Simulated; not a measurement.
# SnCu2S4Fe, PBE with spin-orbit coupling: a self-consistent calculation at fixed positions

Program: an electronic-structure code (development build), plane waves with its own PAW datasets. The cell is a crystal's, with a point defect. It was generated, and needn't be a real material.

## Input

Lengths are in Å, energies in eV and positions fractional. Keys for the starting density, mixing and convergence are left out.

```yaml
crystal:
  lattice:
    - [5.410125, -0.012413, 0.022258]
    - [-0.012413, 5.457359, -0.063173]
    - [0.022258, -0.063173, 5.336677]
  atoms:
    - { symbol: Sn, position: [0.003271, 0.49728, 0.500301] }
    - { symbol: Cu, position: [0.49749, 0.992053, 0.498219] }
    - { symbol: S, position: [0.247848, 0.252622, 0.242951] }
    - { symbol: S, position: [0.26396, 0.750984, 0.734253] }
    - { symbol: S, position: [0.744033, 0.749994, 0.259148] }
    - { symbol: S, position: [0.760997, 0.244805, 0.743979] }
    - { symbol: Cu, position: [0.002036, 0.001782, 0.009368] }
    - { symbol: Fe, position: [0.49782, 0.504844, 0.991521] }
kpoints:
  mp_grid: { grid: [4, 4, 4], shift: [0.0, 0.5, 0.5] }
magnetization:
  noncollinear: true
  spin_orbit: true
scf:
  occupations: { method: methfessel_paxton, width: 0.2263 }
hamiltonian:
  pseudopotentials: { kind: paw_fr }
  xc: pbe
basis:
  ecutwfc: 420
```

## Result

- Free energy: -27366.9819 eV per cell, -3420.8727 eV per atom (its zero depends on the PAW datasets)
- Energy extrapolated to zero smearing: -27366.9849 eV per cell
- Valence electrons: 92
- k-points at the start of the run: 32
- Spin: spinor wavefunctions, with every site's spin moment under 0.01 μB

Electrons near each atom are the smooth valence density's integral over a sphere (radii in Å: Sn 1.40, Cu 1.40, S 1.32, Fe 1.40). The spheres may overlap, only waves up to 11 Å⁻¹ are summed, and the values aren't ionic charges.

| Atom | Electrons |
|---|---|
| Sn 1 | 12.63 |
| Cu 2 | 18.75 |
| S 3 | 5.51 |
| S 4 | 5.52 |
| S 5 | 5.47 |
| S 6 | 5.47 |
| Cu 7 | 18.61 |
| Fe 8 | 15.56 |

Long-wave Fourier components of the smooth valence density, as the integral over the cell of the density times exp(-iG·r), in electrons:

| h k l | d, Å | Re | Im |
|---|---|---|---|
| 0 1 0 | 5.456 | 9.08 | 0.91 |
| 1 0 0 | 5.410 | -3.02 | -0.92 |
| 0 0 1 | 5.335 | 2.11 | -0.45 |
| 0 1 -1 | 3.860 | -3.19 | 0.60 |
| 1 -1 0 | 3.850 | 3.26 | 2.37 |
| 1 1 0 | 3.833 | 3.26 | -2.22 |
| 1 0 1 | 3.814 | 9.50 | -1.48 |
| 1 0 -1 | 3.783 | 9.58 | 1.32 |
| 0 1 1 | 3.771 | -3.24 | -2.62 |
| 1 -1 1 | 3.156 | 49.8 | -11.8 |
| 1 1 -1 | 3.129 | 49.0 | -10.7 |
| 1 1 1 | 3.098 | 49.3 | 11.3 |
| 1 -1 -1 | 3.090 | 50.0 | 10.7 |
| 0 2 0 | 2.728 | 37.2 | 0.64 |

A later search on this cell and these settings reached a state 175 meV per atom lower, so the state above isn't the ground state.
